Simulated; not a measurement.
# Au4I4, a composed functional: a self-consistent calculation at fixed positions

Program: an electronic-structure code (development build), plane waves with its own PAW datasets. The cell matches entry 9008986 of the Crystallography Open Database, at 1.042 times its volume per atom.

## Input

Lengths are in Å, energies in eV and positions fractional. Keys for the starting density, mixing and convergence are left out.

```yaml
crystal:
  lattice:
    - [4.409433, 0.0, 0.0]
    - [0.0, 4.409433, 0.0]
    - [0.0, 0.0, 13.917589]
  atoms:
    - { symbol: Au, position: [0.0, 0.0, 0.0] }
    - { symbol: Au, position: [0.5, 0.0, 0.5] }
    - { symbol: Au, position: [0.5, 0.5, 0.0] }
    - { symbol: Au, position: [0.0, 0.5, 0.5] }
    - { symbol: I, position: [0.25, 0.25, 0.153] }
    - { symbol: I, position: [0.25, 0.25, 0.653] }
    - { symbol: I, position: [0.75, 0.75, 0.347] }
    - { symbol: I, position: [0.75, 0.75, 0.847] }
kpoints:
  mp_grid: { grid: [4, 4, 2], shift: [0.0, 0.0, 0.0] }
magnetization:
  spin_polarized: false
scf:
  occupations: { method: fermi_dirac }
  lower_state_search: "off"
hamiltonian:
  pseudopotentials: { kind: paw }
  xc: { exchange: slater, correlation: lyp }
basis:
  ecutwfc: 420
```

## Result

- Free energy: -80192.8877 eV per cell, -10024.1110 eV per atom (its zero depends on the PAW datasets)
- Energy extrapolated to zero smearing: -80192.8876 eV per cell
- Valence electrons: 144
- k-points at the start of the run: 12
- Spin: not polarised

Electrons near each atom are the smooth valence density's integral over a sphere (radii in Å: Au 1.40, I 1.40). The spheres may overlap, only waves up to 11 Å⁻¹ are summed, and the values aren't ionic charges.

| Atom | Electrons |
|---|---|
| Au 1 | 17.76 |
| Au 2 | 17.76 |
| Au 3 | 17.76 |
| Au 4 | 17.76 |
| I 5 | 15.06 |
| I 6 | 15.06 |
| I 7 | 15.06 |
| I 8 | 15.06 |

Long-wave Fourier components of the smooth valence density, as its integral over the cell times exp(-iG·r), in electrons:

| h k l | d, Å | Re | Im |
|---|---|---|---|
| 0 0 2 | 6.959 | 48.0 | 0.00 |
| 0 1 2 | 3.725 | -44.2 | 0.00 |
| 0 1 -2 | 3.725 | 44.2 | 0.00 |
| 1 0 2 | 3.725 | -44.2 | 0.00 |
| 1 0 -2 | 3.725 | 44.2 | 0.00 |
| 0 0 4 | 3.479 | 17.8 | 0.00 |
| 1 1 0 | 3.118 | -41.3 | 0.00 |
| 1 -1 0 | 3.118 | 41.3 | 0.00 |
| 1 1 1 | 3.042 | 47.1 | 0.00 |
| 1 1 -1 | 3.042 | 47.1 | 0.00 |
| 1 -1 1 | 3.042 | 47.1 | 0.00 |
| 1 -1 -1 | 3.042 | 47.1 | 0.00 |
| 1 1 2 | 2.845 | 13.2 | 0.00 |
| 1 1 -2 | 2.845 | 13.2 | 0.00 |

This state isn't known to be the ground state.
